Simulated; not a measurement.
# Na6O6, PBE: a self-consistent calculation at fixed positions

Program: an electronic-structure code (development build), plane waves with its own PAW datasets. The cell is strained, with displaced atoms. It was generated, and needn't be a real material.

## Input

Lengths are in Å, energies in eV and positions fractional. Keys for the starting density, mixing and convergence are left out.

```yaml
crystal:
  lattice:
    - [6.371343, -0.143748, 0.049672]
    - [-3.310161, 5.344872, -0.01897]
    - [0.035697, 0.004868, 4.573195]
  atoms:
    - { symbol: Na, position: [0.367377, 0.012321, 0.002995] }
    - { symbol: Na, position: [0.63583, 0.619863, 0.03433] }
    - { symbol: Na, position: [0.988241, 0.346092, 0.003613] }
    - { symbol: O, position: [0.002683, 0.973102, 0.203564] }
    - { symbol: O, position: [0.989575, 0.974787, 0.826209] }
    - { symbol: Na, position: [0.730163, 0.972629, 0.526373] }
    - { symbol: Na, position: [0.250163, 0.252849, 0.495995] }
    - { symbol: Na, position: [0.014375, 0.705339, 0.498211] }
    - { symbol: O, position: [0.330652, 0.660904, 0.327672] }
    - { symbol: O, position: [0.326262, 0.640005, 0.662564] }
    - { symbol: O, position: [0.671572, 0.334406, 0.363476] }
    - { symbol: O, position: [0.668496, 0.321097, 0.656601] }
kpoints:
  mp_grid: { grid: [4, 4, 4], shift: [0.5, 0.0, 0.5] }
magnetization:
  spin_polarized: false
scf:
  occupations: { method: fermi_dirac }
  lower_state_search: "off"
hamiltonian:
  pseudopotentials: { kind: paw }
  xc: pbe
basis:
  ecutwfc: 420
```

## Result

- Free energy: -12319.5902 eV per cell, -1026.6325 eV per atom (its zero depends on the PAW datasets)
- Energy extrapolated to zero smearing: -12319.5327 eV per cell
- Valence electrons: 90
- k-points at the start of the run: 32
- Spin: not polarised

Electrons near each atom are the smooth valence density's integral over a sphere (radii in Å: Na 1.40, O 0.95). The spheres may overlap, only waves up to 11 Å⁻¹ are summed, and the values aren't ionic charges.

| Atom | Electrons |
|---|---|
| Na 1 | 8.36 |
| Na 2 | 8.39 |
| Na 3 | 8.33 |
| O 4 | 5.55 |
| O 5 | 5.53 |
| Na 6 | 8.55 |
| Na 7 | 8.62 |
| Na 8 | 8.63 |
| O 9 | 5.60 |
| O 10 | 5.60 |
| O 11 | 5.86 |
| O 12 | 5.86 |

Long-wave Fourier components of the smooth valence density, as the integral over the cell of the density times exp(-iG·r), in electrons:

| h k l | d, Å | Re | Im |
|---|---|---|---|
| 1 -1 0 | 5.564 | 3.61 | -1.05 |
| 1 0 0 | 5.341 | 4.80 | 0.09 |
| 0 1 0 | 5.269 | 2.37 | 0.42 |
| 0 0 1 | 4.573 | -7.82 | -1.10 |
| 1 -1 1 | 3.554 | 0.36 | -2.83 |
| 1 -1 -1 | 3.512 | 3.84 | 0.47 |
| 1 0 1 | 3.499 | -0.79 | 0.83 |
| 0 1 1 | 3.458 | 3.91 | 0.90 |
| 0 1 -1 | 3.449 | 0.65 | -2.39 |
| 1 0 -1 | 3.449 | 1.21 | 0.26 |
| 2 -1 0 | 3.183 | 7.95 | 1.66 |
| 1 -2 0 | 3.137 | 11.4 | -3.87 |
| 1 1 0 | 3.017 | 7.88 | -1.00 |
| 2 -2 0 | 2.782 | -1.79 | 2.71 |

This state isn't known to be the ground state.
